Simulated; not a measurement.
# Cd4V12, a composed functional: a self-consistent calculation at fixed positions

Program: an electronic-structure code (development build), plane waves with its own PAW datasets. The cell is a slab in vacuum. It was generated, and needn't be a real material.

## Input

Lengths are in Å, energies in eV and positions fractional. Keys for the starting density, mixing and convergence are left out.

```yaml
crystal:
  lattice:
    - [4.904025, 0.0, 0.0]
    - [0.099655, 4.868751, 0.0]
    - [0.0, 0.0, 34.06338385]
  atoms:
    - { symbol: Cd, position: [0.106488, 0.904603, 0.32784331] }
    - { symbol: Cd, position: [0.119854, 0.915727, 0.48359257] }
    - { symbol: Cd, position: [0.19003, 0.953357, 0.61431991] }
    - { symbol: Cd, position: [0.285813, 0.880205, 0.75046519] }
    - { symbol: V, position: [0.556201, 0.971369, 0.24953481] }
    - { symbol: V, position: [0.55403, 0.000357, 0.41371242] }
    - { symbol: V, position: [0.713664, 0.930022, 0.5428442] }
    - { symbol: V, position: [0.693989, 0.754314, 0.68808071] }
    - { symbol: V, position: [0.030824, 0.432017, 0.25538328] }
    - { symbol: V, position: [0.020754, 0.499374, 0.3842569] }
    - { symbol: V, position: [0.148678, 0.414139, 0.53899852] }
    - { symbol: V, position: [0.230672, 0.337904, 0.69131348] }
    - { symbol: V, position: [0.519872, 0.51631, 0.32514267] }
    - { symbol: V, position: [0.586328, 0.3534, 0.46638776] }
    - { symbol: V, position: [0.761394, 0.263245, 0.61281262] }
    - { symbol: V, position: [0.726454, 0.261294, 0.74572263] }
kpoints:
  mp_grid: { grid: [4, 4, 1], shift: [0.0, 0.0, 0.0] }
magnetization:
  spin_polarized: false
scf:
  occupations: { method: fermi_dirac, width: 0.0364 }
  lower_state_search: "off"
hamiltonian:
  pseudopotentials: { kind: paw }
  xc: { exchange: rpw86, correlation: lda }
efield:
  axis: 3
  dipole_correction: true
  amplitude: -0.146
basis:
  ecutwfc: 420
```

## Result

- Free energy: -68900.9574 eV per cell, -4306.3098 eV per atom (its zero depends on the PAW datasets)
- Energy extrapolated to zero smearing: -68900.8420 eV per cell
- Valence electrons: 236
- k-points at the start of the run: 10
- Spin: not polarised

Electrons near each atom are the smooth valence density's integral over a sphere (radii in Å: Cd 1.40, V 1.40). The spheres may overlap, only waves up to 11 Å⁻¹ are summed, and the values aren't ionic charges.

| Atom | Electrons |
|---|---|
| Cd 1 | 18.71 |
| Cd 2 | 18.71 |
| Cd 3 | 18.73 |
| Cd 4 | 18.69 |
| V 5 | 11.51 |
| V 6 | 11.67 |
| V 7 | 11.62 |
| V 8 | 11.59 |
| V 9 | 11.52 |
| V 10 | 11.58 |
| V 11 | 11.58 |
| V 12 | 11.61 |
| V 13 | 11.59 |
| V 14 | 11.69 |
| V 15 | 11.68 |
| V 16 | 11.63 |

Long-wave Fourier components of the smooth valence density, as its integral over the cell times exp(-iG·r), in electrons:

| h k l | d, Å | Re | Im |
|---|---|---|---|
| 0 0 1 | 34.063 | -129 | 10.0 |
| 0 0 2 | 17.032 | -29.8 | -2.09 |
| 0 0 3 | 11.354 | 35.1 | -5.34 |
| 0 0 4 | 8.516 | 35.0 | -5.21 |
| 0 0 5 | 6.813 | -25.6 | 13.0 |
| 0 0 6 | 5.677 | -17.1 | 3.58 |
| 1 0 0 | 4.903 | 10.1 | -21.2 |
| 0 1 0 | 4.869 | 34.5 | 3.72 |
| 0 0 7 | 4.866 | -4.24 | -25.5 |
| 1 0 1 | 4.853 | -8.83 | 4.15 |
| 1 0 -1 | 4.853 | -16.3 | 16.1 |
| 0 1 1 | 4.820 | -13.4 | 15.0 |
| 0 1 -1 | 4.820 | -28.2 | -14.8 |
| 1 0 2 | 4.712 | 13.1 | 2.84 |

This state isn't known to be the ground state.
